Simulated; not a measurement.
# Ni4Yb, PBE0: a self-consistent calculation at fixed positions

Program: an electronic-structure code (development build), plane waves with its own PAW datasets. The cell is a known structure type with other elements put in, at an estimated volume. It was generated, and needn't be a real material.

## Input

Lengths are in Å, energies in eV and positions fractional. Keys for the starting density, mixing and convergence are left out.

```yaml
crystal:
  lattice:
    - [0.0, 3.90981514, 0.0]
    - [3.90981514, 0.0, 0.0]
    - [1.95490757, 1.95490757, -4.7348217]
  atoms:
    - { symbol: Ni, position: [0.38, 0.38, 0.24], spin: 2.0 }
    - { symbol: Ni, position: [0.62, 0.62, 0.76], spin: 2.0 }
    - { symbol: Yb, position: [0.0, 0.0, 0.0], spin: 1.0 }
    - { symbol: Ni, position: [0.75, 0.25, 0.5], spin: 2.0 }
    - { symbol: Ni, position: [0.25, 0.75, 0.5], spin: 2.0 }
kpoints:
  mp_grid: { grid: [5, 5, 4], shift: [0, 0, 0] }
magnetization:
  spin_polarized: true
scf:
  occupations: { method: gaussian, width: 0.0492 }
hamiltonian:
  pseudopotentials: { kind: paw }
  xc: pbe0
basis:
  ecutwfc: 420
```

## Result

- Free energy: -37142.7895 eV per cell, -7428.5579 eV per atom (its zero depends on the PAW datasets)
- Energy extrapolated to zero smearing: -37142.7895 eV per cell
- Valence electrons: 96
- k-points at the start of the run: 33
- Spin: collinear
- Total spin moment of the cell: about 2.8 μB

Electrons near each atom are the smooth valence density's integral over a sphere (radii in Å: Ni 1.38, Yb 1.40). The spheres may overlap, only waves up to 11 Å⁻¹ are summed, and the values aren't ionic charges. The spin moments are the program's own, from other spheres that don't overlap.

| Atom | Electrons | Spin moment, μB |
|---|---|---|
| Ni 1 | 17.90 | 0.81 |
| Ni 2 | 17.89 | 0.85 |
| Yb 3 | 22.17 | -0.07 |
| Ni 4 | 17.76 | 0.86 |
| Ni 5 | 17.75 | 0.86 |

Long-wave Fourier components of the smooth valence density, as its integral over the cell times exp(-iG·r), in electrons:

| h k l | d, Å | Re | Im |
|---|---|---|---|
| 0 0 1 | 4.735 | -9.69 | 0.00 |
| 0 1 0 | 3.614 | -3.30 | 0.04 |
| 0 1 1 | 3.614 | -3.27 | 0.04 |
| 1 0 0 | 3.614 | -3.29 | -0.01 |
| 1 0 1 | 3.614 | -3.28 | 0.01 |
| 1 1 1 | 2.765 | 15.7 | -0.04 |
| 1 -1 0 | 2.765 | 15.7 | 0.03 |
| 0 1 2 | 2.456 | 30.0 | 0.02 |
| 0 1 -1 | 2.456 | 30.0 | 0.07 |
| 1 0 2 | 2.456 | 30.0 | 0.01 |
| 1 0 -1 | 2.456 | 30.0 | 0.00 |
| 1 1 0 | 2.388 | 39.6 | -0.01 |
| 1 -1 1 | 2.388 | 39.6 | 0.01 |
| 1 -1 -1 | 2.388 | 39.6 | 0.02 |

This state isn't known to be the ground state.
